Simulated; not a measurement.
# Ir2Rb2Br6, PBE: a self-consistent calculation at fixed positions

Program: an electronic-structure code (development build), plane waves with its own PAW datasets. The cell is a known structure type with other elements put in, at an estimated volume. It was generated, and needn't be a real material.

## Input

Lengths are in Å, energies in eV and positions fractional. Keys for the starting density, mixing and convergence are left out.

```yaml
crystal:
  lattice:
    - [3.68737, 6.38671, 0.0]
    - [-3.68737, 6.38671, 0.0]
    - [0.0, 0.0, 6.299173]
  atoms:
    - { symbol: Ir, position: [0.0, 0.0, 0.0] }
    - { symbol: Ir, position: [0.0, 0.0, 0.5] }
    - { symbol: Rb, position: [0.3333, 0.3334, 0.75] }
    - { symbol: Rb, position: [0.6666, 0.6667, 0.25] }
    - { symbol: Br, position: [0.157, 0.686, 0.25] }
    - { symbol: Br, position: [0.314, 0.843, 0.75] }
    - { symbol: Br, position: [0.157, 0.157, 0.25] }
    - { symbol: Br, position: [0.843, 0.314, 0.75] }
    - { symbol: Br, position: [0.686, 0.157, 0.25] }
    - { symbol: Br, position: [0.843, 0.843, 0.75] }
kpoints:
  mp_grid: { grid: [3, 3, 3], shift: [0.0, 0.0, 0.5] }
magnetization:
  spin_polarized: false
scf:
  occupations: { method: fermi_dirac }
  lower_state_search: "off"
hamiltonian:
  pseudopotentials: { kind: paw }
  xc: pbe
basis:
  ecutwfc: 420
```

## Result

- Free energy: -47109.6762 eV per cell, -4710.9676 eV per atom (its zero depends on the PAW datasets)
- Energy extrapolated to zero smearing: -47109.5468 eV per cell
- Valence electrons: 94
- k-points at the start of the run: 8
- Spin: not polarised

Electrons near each atom are the smooth valence density's integral over a sphere (radii in Å: Ir 1.40, Rb 1.40, Br 1.40). The spheres may overlap, only waves up to 11 Å⁻¹ are summed, and the values aren't ionic charges.

| Atom | Electrons |
|---|---|
| Ir 1 | 15.97 |
| Ir 2 | 15.97 |
| Rb 3 | 7.43 |
| Rb 4 | 7.43 |
| Br 5 | 6.17 |
| Br 6 | 6.17 |
| Br 7 | 6.17 |
| Br 8 | 6.17 |
| Br 9 | 6.17 |
| Br 10 | 6.17 |

Long-wave Fourier components of the smooth valence density, as its integral over the cell times exp(-iG·r), in electrons:

| h k l | d, Å | Re | Im |
|---|---|---|---|
| 0 1 0 | 6.387 | 30.9 | 0.00 |
| 1 0 0 | 6.387 | 30.9 | 0.00 |
| 1 1 0 | 6.387 | 30.9 | 0.00 |
| 0 1 1 | 4.485 | 3.39 | 0.00 |
| 0 1 -1 | 4.485 | -3.39 | 0.00 |
| 1 0 1 | 4.485 | 3.39 | 0.00 |
| 1 0 -1 | 4.485 | -3.39 | 0.00 |
| 1 1 1 | 4.485 | -3.39 | 0.00 |
| 1 1 -1 | 4.485 | 3.39 | 0.00 |
| 1 -1 0 | 3.687 | 26.2 | 0.01 |
| 1 2 0 | 3.687 | 26.2 | 0.00 |
| 2 1 0 | 3.687 | 26.2 | 0.00 |
| 0 2 0 | 3.193 | 7.26 | 0.00 |
| 2 0 0 | 3.193 | 7.26 | 0.00 |

This state isn't known to be the ground state.
